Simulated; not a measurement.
# O8Pr2Si2, PBE: a self-consistent calculation at fixed positions

Program: an electronic-structure code (development build), plane waves with its own PAW datasets. The cell is a known structure type with other elements put in, then strained and with its atoms displaced. It was generated, and needn't be a real material.

## Input

Lengths are in Å, energies in eV and positions fractional. Keys for the starting density, mixing and convergence are left out.

```yaml
crystal:
  lattice:
    - [-3.611841, 3.5592, 3.167651]
    - [3.622911, -3.590736, 3.215922]
    - [3.632448, 3.611343, -3.20338]
  atoms:
    - { symbol: O, position: [0.537381, 0.36024, 0.162007] }
    - { symbol: O, position: [0.116792, 0.438792, 0.327037] }
    - { symbol: O, position: [0.208781, 0.3652, 0.83069] }
    - { symbol: O, position: [0.10699, 0.767926, 0.668159] }
    - { symbol: O, position: [0.214854, 0.876513, 0.323186] }
    - { symbol: O, position: [0.648639, 0.492705, 0.844001] }
    - { symbol: O, position: [0.557776, 0.885897, 0.654099] }
    - { symbol: O, position: [0.641676, 0.822915, 0.198825] }
    - { symbol: Pr, position: [0.007544, 0.003601, 0.005508] }
    - { symbol: Pr, position: [0.76492, 0.274408, 0.503037] }
    - { symbol: Si, position: [0.511341, 0.499173, 0.006808] }
    - { symbol: Si, position: [0.219398, 0.739935, 0.473314] }
kpoints:
  mp_grid: { grid: [4, 4, 4], shift: [0.5, 0.5, 0.0] }
magnetization:
  spin_polarized: false
scf:
  occupations: { method: fermi_dirac }
  lower_state_search: "off"
hamiltonian:
  pseudopotentials: { kind: paw }
  xc: pbe
basis:
  ecutwfc: 420
```

## Result

- Free energy: -19688.4411 eV per cell, -1640.7034 eV per atom (its zero depends on the PAW datasets)
- Energy extrapolated to zero smearing: -19688.0996 eV per cell
- Valence electrons: 82
- k-points at the start of the run: 32
- Spin: not polarised

Electrons near each atom are the smooth valence density's integral over a sphere (radii in Å: O 0.95, Pr 1.40, Si 1.40). The spheres may overlap, only waves up to 11 Å⁻¹ are summed, and the values aren't ionic charges.

| Atom | Electrons |
|---|---|
| O 1 | 5.94 |
| O 2 | 5.86 |
| O 3 | 5.87 |
| O 4 | 5.86 |
| O 5 | 5.99 |
| O 6 | 5.91 |
| O 7 | 5.70 |
| O 8 | 5.73 |
| Pr 9 | 10.15 |
| Pr 10 | 10.17 |
| Si 11 | 10.00 |
| Si 12 | 9.73 |

Long-wave Fourier components of the smooth valence density, as its integral over the cell times exp(-iG·r), in electrons:

| h k l | d, Å | Re | Im |
|---|---|---|---|
| 0 0 1 | 5.115 | -0.43 | -1.63 |
| 1 -1 0 | 5.085 | 0.07 | -0.67 |
| 0 1 0 | 4.801 | -1.56 | 0.53 |
| 0 1 -1 | 4.791 | 0.74 | 0.32 |
| 1 0 -1 | 4.784 | -0.29 | -1.14 |
| 1 0 0 | 4.744 | 1.52 | 0.41 |
| 1 -1 -1 | 3.628 | 25.8 | -2.32 |
| 1 -1 1 | 3.585 | 26.4 | -0.75 |
| 1 1 -1 | 3.192 | 1.28 | 1.36 |
| 1 0 -2 | 2.894 | -1.97 | -1.00 |
| 0 1 1 | 2.891 | -1.93 | -4.45 |
| 1 -2 0 | 2.890 | -2.11 | 3.93 |
| 0 1 -2 | 2.885 | -1.76 | 1.35 |
| 1 -2 1 | 2.878 | -3.45 | -3.13 |

This state isn't known to be the ground state.
